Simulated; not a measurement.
# Tl3C2Y2, r2SCAN0: a self-consistent calculation at fixed positions

Program: an electronic-structure code (development build), plane waves with its own PAW datasets. The cell is a known structure type with other elements put in, at an estimated volume. It was generated, and needn't be a real material.

## Input

Lengths are in Å, energies in eV and positions fractional. Keys for the starting density, mixing and convergence are left out.

```yaml
crystal:
  lattice:
    - [4.152621, 0.0, 0.0]
    - [2.07631, -8.39366, 0.0]
    - [0.0, 0.0, -4.428243]
  atoms:
    - { symbol: Tl, position: [0.0, 0.0, 0.0] }
    - { symbol: C, position: [0.1048, 0.7904, 0.0] }
    - { symbol: C, position: [0.8952, 0.2096, 0.0] }
    - { symbol: Tl, position: [0.2175, 0.565, 0.0] }
    - { symbol: Tl, position: [0.7825, 0.435, 0.0] }
    - { symbol: "Y", position: [0.36452, 0.27096, 0.5] }
    - { symbol: "Y", position: [0.63548, 0.72904, 0.5] }
kpoints:
  mp_grid: { grid: [3, 1, 3], shift: [0, 0, 0] }
magnetization:
  spin_polarized: false
scf:
  occupations: { method: gaussian, width: 0.0621 }
hamiltonian:
  pseudopotentials: { kind: paw }
  xc: r2scan0
basis:
  ecutwfc: 500
```

## Result

The hybrid ran on the mesh above. Its free energy and density were then corrected to a 5×2×4 mesh, by adding the change that an r2SCAN run showed between the two meshes.

- Free energy: -42577.2894 eV per cell, -6082.4699 eV per atom (its zero depends on the PAW datasets)
- Valence electrons: 69
- k-points at the start of the run: 4
- Spin: not polarised

Electrons near each atom are the smooth valence density's integral over a sphere (radii in Å: Tl 1.40, C 1.06, Y 1.40). The spheres may overlap, only waves up to 11 Å⁻¹ are summed, and the values aren't ionic charges.

| Atom | Electrons |
|---|---|
| Tl 1 | 12.41 |
| C 2 | 4.18 |
| C 3 | 4.18 |
| Tl 4 | 12.28 |
| Tl 5 | 12.28 |
| Y 6 | 8.66 |
| Y 7 | 8.66 |

Long-wave Fourier components of the smooth valence density, as its integral over the cell times exp(-iG·r), in electrons:

| h k l | d, Å | Re | Im |
|---|---|---|---|
| 0 1 0 | 8.394 | -10.6 | 0.00 |
| 0 0 1 | 4.428 | 20.3 | 0.00 |
| 0 2 0 | 4.197 | 2.74 | 0.00 |
| 1 0 0 | 4.031 | 8.47 | 0.00 |
| 1 1 0 | 4.031 | 8.44 | 0.00 |
| 0 1 1 | 3.917 | -3.95 | 0.00 |
| 0 1 -1 | 3.917 | -3.95 | 0.00 |
| 1 2 0 | 3.335 | 6.39 | 0.00 |
| 1 -1 0 | 3.335 | 6.37 | 0.00 |
| 0 2 1 | 3.046 | 22.3 | 0.00 |
| 0 2 -1 | 3.046 | 22.3 | 0.00 |
| 1 1 1 | 2.981 | 20.1 | 0.00 |
| 1 1 -1 | 2.981 | 20.1 | 0.00 |
| 1 0 1 | 2.981 | 20.1 | 0.00 |

This state isn't known to be the ground state.
